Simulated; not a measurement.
# PtO, r2SCAN: a self-consistent calculation at fixed positions

Program: an electronic-structure code (development build), plane waves with its own PAW datasets. The cell is a known structure type with other elements put in, at an estimated volume. It was generated, and needn't be a real material.

## Input

Lengths are in Å, energies in eV and positions fractional. Keys for the starting density, mixing and convergence are left out.

```yaml
crystal:
  lattice:
    - [3.084629, 0.0, 0.0]
    - [0.0, 3.084629, 0.0]
    - [0.0, 0.0, 5.34669]
  atoms:
    - { symbol: Pt, position: [0.0, 0.0, 0.0] }
    - { symbol: O, position: [0.5, 0.5, 0.5] }
kpoints:
  mp_grid: { grid: [6, 6, 4], shift: [0.5, 0.5, 0.5] }
magnetization:
  spin_polarized: false
scf:
  occupations: { method: fermi_dirac }
  lower_state_search: "off"
hamiltonian:
  pseudopotentials: { kind: paw }
  xc: r2scan
basis:
  ecutwfc: 500
```

## Result

- Free energy: -13096.3167 eV per cell, -6548.1584 eV per atom (its zero depends on the PAW datasets)
- Energy extrapolated to zero smearing: -13096.1981 eV per cell
- Valence electrons: 24
- k-points at the start of the run: 12
- Spin: not polarised

Electrons near each atom are the smooth valence density's integral over a sphere (radii in Å: Pt 1.40, O 0.95). The spheres may overlap, only waves up to 11 Å⁻¹ are summed, and the values aren't ionic charges.

| Atom | Electrons |
|---|---|
| Pt 1 | 16.32 |
| O 2 | 5.09 |

Long-wave Fourier components of the smooth valence density, as the integral over the cell of the density times exp(-iG·r), in electrons:

| h k l | d, Å | Re | Im |
|---|---|---|---|
| 0 0 1 | 5.347 | 9.53 | 0.00 |
| 0 1 0 | 3.085 | 6.64 | 0.00 |
| 1 0 0 | 3.085 | 6.64 | 0.00 |
| 0 0 2 | 2.673 | 13.6 | 0.00 |
| 0 1 1 | 2.672 | 13.5 | 0.00 |
| 0 1 -1 | 2.672 | 13.5 | 0.00 |
| 1 0 1 | 2.672 | 13.5 | 0.00 |
| 1 0 -1 | 2.672 | 13.5 | 0.00 |
| 1 1 0 | 2.181 | 10.6 | 0.00 |
| 1 -1 0 | 2.181 | 10.6 | 0.00 |
| 0 1 2 | 2.020 | 3.82 | 0.00 |
| 0 1 -2 | 2.020 | 3.82 | 0.00 |
| 1 0 2 | 2.020 | 3.82 | 0.00 |
| 1 0 -2 | 2.020 | 3.82 | 0.00 |

This state isn't known to be the ground state.
